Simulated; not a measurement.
# TlClO4PLiS4Zn, PBE: a self-consistent calculation at fixed positions

Program: an electronic-structure code (development build), plane waves with its own PAW datasets. The cell is a stack of two films. It was generated, and needn't be a real material.

## Input

Lengths are in Å, energies in eV and positions fractional. Keys for the starting density, mixing and convergence are left out.

```yaml
crystal:
  lattice:
    - [5.6654, -0.002985, -0.001798]
    - [2.689987, 4.785404, 0.053936]
    - [-0.003076, 0.110132, 9.777944]
  atoms:
    - { symbol: Tl, position: [0.276752, 0.951782, 0.08063] }
    - { symbol: Cl, position: [0.958589, 0.614956, 0.279034] }
    - { symbol: O, position: [0.114324, 0.790487, 0.334156] }
    - { symbol: O, position: [0.595895, 0.788501, 0.331049] }
    - { symbol: O, position: [0.94788, 0.617586, 0.121211] }
    - { symbol: O, position: [0.116982, 0.273558, 0.332038] }
    - { symbol: P, position: [0.220825, 0.50587, 0.860725] }
    - { symbol: Li, position: [0.273345, 0.473728, 0.454975] }
    - { symbol: S, position: [0.238639, 0.266551, 0.686376] }
    - { symbol: S, position: [0.925877, 0.866952, 0.802406] }
    - { symbol: S, position: [0.502506, 0.591415, 0.917373] }
    - { symbol: S, position: [0.596259, 0.608792, 0.504516] }
    - { symbol: Zn, position: [0.564874, 0.835005, 0.719754] }
kpoints:
  mp_grid: { grid: [4, 4, 2], shift: [0.5, 0.5, 0.0] }
magnetization:
  spin_polarized: false
scf:
  occupations: { method: fermi_dirac }
  lower_state_search: "off"
hamiltonian:
  pseudopotentials: { kind: paw }
  xc: pbe
basis:
  ecutwfc: 420
```

## Result

- Free energy: -22670.6209 eV per cell, -1743.8939 eV per atom (its zero depends on the PAW datasets)
- Energy extrapolated to zero smearing: -22670.5360 eV per cell
- Valence electrons: 88
- k-points at the start of the run: 16
- Spin: not polarised

Electrons near each atom are the smooth valence density's integral over a sphere (radii in Å: Tl 1.40, Cl 1.28, O 0.95, P 1.39, Li 1.40, S 1.32, Zn 1.40). The spheres may overlap, only waves up to 11 Å⁻¹ are summed, and the values aren't ionic charges.

| Atom | Electrons |
|---|---|
| Tl 1 | 11.26 |
| Cl 2 | 7.68 |
| O 3 | 5.57 |
| O 4 | 5.47 |
| O 5 | 5.71 |
| O 6 | 5.53 |
| P 7 | 5.40 |
| Li 8 | 3.28 |
| S 9 | 5.43 |
| S 10 | 5.59 |
| S 11 | 5.68 |
| S 12 | 5.19 |
| Zn 13 | 11.50 |

Long-wave Fourier components of the smooth valence density, as its integral over the cell times exp(-iG·r), in electrons:

| h k l | d, Å | Re | Im |
|---|---|---|---|
| 0 0 1 | 9.776 | 1.85 | -4.18 |
| 1 0 0 | 4.940 | -0.78 | -12.3 |
| 0 0 2 | 4.888 | -15.4 | 5.69 |
| 1 1 0 | 4.810 | -18.7 | -12.0 |
| 0 1 0 | 4.786 | -1.23 | 27.1 |
| 1 0 -1 | 4.430 | 8.68 | 11.2 |
| 1 0 1 | 4.388 | -3.08 | -22.5 |
| 0 1 1 | 4.338 | 7.29 | 6.55 |
| 1 1 1 | 4.336 | 2.11 | -0.47 |
| 1 1 -1 | 4.297 | 7.83 | -1.85 |
| 0 1 -1 | 4.260 | 3.00 | -1.24 |
| 1 0 -2 | 3.495 | -3.83 | -7.92 |
| 0 1 2 | 3.459 | -7.06 | -15.5 |
| 1 0 2 | 3.454 | -5.54 | -1.75 |

This state isn't known to be the ground state.
